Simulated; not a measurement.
# AuF4PRe, r2SCAN with spin-orbit coupling: a self-consistent calculation at fixed positions

Program: an electronic-structure code (development build), plane waves with its own PAW datasets. The cell is a crystal's, with a point defect. It was generated, and needn't be a real material.

## Input

Lengths are in Å, energies in eV and positions fractional. Keys for the starting density, mixing and convergence are left out.

```yaml
crystal:
  lattice:
    - [5.803195, -0.011883, -0.037927]
    - [0.023014, 5.169046, 0.017727]
    - [-0.613985, -1.146153, 3.606705]
  atoms:
    - { symbol: Au, position: [0.978482, 0.994682, 0.995849] }
    - { symbol: F, position: [0.148124, 0.285973, 0.809877] }
    - { symbol: F, position: [0.850371, 0.722175, 0.204663] }
    - { symbol: F, position: [0.497721, 0.492146, 0.498517] }
    - { symbol: P, position: [0.680248, 0.122963, 0.894625] }
    - { symbol: F, position: [0.294775, 0.868763, 0.09646] }
    - { symbol: Re, position: [0.496076, 0.479082, 0.979623], spin: 2, spin_axis: [0.99998, -0.00205, -0.00654] }
kpoints:
  mp_grid: { grid: [3, 4, 5], shift: [0.0, 0.0, 0.0] }
magnetization:
  noncollinear: true
  spin_orbit: true
scf:
  occupations: { method: fermi_dirac }
hamiltonian:
  pseudopotentials: { kind: paw_fr }
  xc: r2scan
basis:
  ecutwfc: 500
```

## Result

- Free energy: -27986.1835 eV per cell, -3998.0262 eV per atom (its zero depends on the PAW datasets)
- Energy extrapolated to zero smearing: -27986.1660 eV per cell
- Valence electrons: 67
- k-points at the start of the run: 60
- Spin: spinor wavefunctions
- Total spin moment of the cell: about (0.9, 0.0, 0.0) μB

Electrons near each atom are the smooth valence density's integral over a sphere (radii in Å: Au 1.40, F 0.96, P 1.39, Re 1.40). The spheres may overlap, only waves up to 11 Å⁻¹ are summed, and the values aren't ionic charges. The spin moments are the program's own, under a smooth weight round each atom that overlaps its neighbours', so an atom can show some of a neighbour's spin and they needn't add up to the total.

| Atom | Electrons | Spin moment (x, y, z), μB |
|---|---|---|
| Au 1 | 18.51 | -0.05, 0.01, 0.00 |
| F 2 | 6.70 | 0.04, 0.00, 0.00 |
| F 3 | 6.73 | 0.02, 0.00, 0.00 |
| F 4 | 6.88 | 0.25, 0.00, 0.00 |
| P 5 | 6.26 | -0.07, 0.00, 0.00 |
| F 6 | 6.78 | 0.01, 0.00, 0.00 |
| Re 7 | 13.93 | 0.78, 0.00, -0.01 |

Long-wave Fourier components of the smooth valence density, as its integral over the cell times exp(-iG·r), in electrons:

| h k l | d, Å | Re | Im |
|---|---|---|---|
| 1 0 0 | 5.716 | 1.76 | -0.97 |
| 0 1 0 | 4.931 | 1.96 | 0.94 |
| 1 -1 0 | 3.829 | 29.7 | -1.57 |
| 1 1 0 | 3.645 | 21.7 | 1.71 |
| 0 0 1 | 3.607 | 27.6 | -0.46 |
| 0 1 -1 | 3.445 | -1.01 | 3.35 |
| 1 0 -1 | 3.320 | 5.04 | -1.13 |
| 1 1 -1 | 3.137 | 14.1 | 0.30 |
| 2 0 0 | 2.858 | 15.1 | 5.27 |
| 1 0 1 | 2.837 | 13.0 | -2.15 |
| 1 -1 1 | 2.794 | 1.42 | 2.11 |
| 0 1 1 | 2.567 | 22.8 | -0.76 |
| 2 -1 0 | 2.528 | 7.11 | 7.64 |
| 1 -1 -1 | 2.484 | 16.9 | -3.40 |

This state isn't known to be the ground state.
